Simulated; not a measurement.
# W, a composed functional: a self-consistent calculation at fixed positions

Program: an electronic-structure code (development build), plane waves with its own PAW datasets. The cell matches entry 9006505 of the Crystallography Open Database, at 1.014 times its volume per atom.

## Input

Lengths are in Å, energies in eV and positions fractional. Keys for the starting density, mixing and convergence are left out.

```yaml
crystal:
  lattice:
    - [-1.61411306, 1.61411306, 1.61411306]
    - [1.61411306, -1.61411306, 1.61411306]
    - [1.61411306, 1.61411306, -1.61411306]
  atoms:
    - { symbol: W, position: [0.0, 0.0, 0.0], spin: 1.0 }
kpoints:
  mp_grid: { grid: [5, 5, 5], shift: [0, 0, 0] }
magnetization:
  spin_polarized: true
scf:
  occupations: { method: fermi_dirac, width: 0.0619 }
hamiltonian:
  pseudopotentials: { kind: paw }
  xc:
    exchange: hjs_pbesol
    correlation: pbesol
    exx: { coeff: 0.279, omega: 0.163 }
basis:
  ecutwfc: 420
```

## Result

The hybrid ran on the mesh above. Its free energy and density were then corrected to a 8×8×8 mesh, by adding the change that a PBEsol run showed between the two meshes.

- Free energy: -10294.5222 eV per cell, -10294.5222 eV per atom (its zero depends on the PAW datasets)
- Valence electrons: 14
- k-points at the start of the run: 10
- Spin: collinear, with every site's spin moment under 0.01 μB

Electrons near each atom are the smooth valence density's integral over a sphere (radii in Å: W 1.40). The spheres may overlap, only waves up to 11 Å⁻¹ are summed, and the values aren't ionic charges.

| Atom | Electrons |
|---|---|
| W 1 | 12.48 |

Long-wave Fourier components of the smooth valence density, as its integral over the cell times exp(-iG·r), in electrons:

| h k l | d, Å | Re | Im |
|---|---|---|---|
| 0 0 1 | 2.283 | 4.89 | 0.00 |
| 0 1 0 | 2.283 | 4.89 | 0.00 |
| 0 1 -1 | 2.283 | 4.89 | 0.00 |
| 1 0 0 | 2.283 | 4.89 | 0.00 |
| 1 0 -1 | 2.283 | 4.89 | 0.00 |
| 1 -1 0 | 2.283 | 4.89 | 0.00 |
| 1 1 -1 | 1.614 | 2.24 | 0.00 |
| 1 -1 1 | 1.614 | 2.24 | 0.00 |
| 1 -1 -1 | 1.614 | 2.24 | 0.00 |
| 0 1 1 | 1.318 | 1.11 | 0.00 |
| 0 1 -2 | 1.318 | 1.11 | 0.00 |
| 1 0 1 | 1.318 | 1.11 | 0.00 |
| 1 0 -2 | 1.318 | 1.11 | 0.00 |
| 1 -2 0 | 1.318 | 1.11 | 0.00 |

This state isn't known to be the ground state.
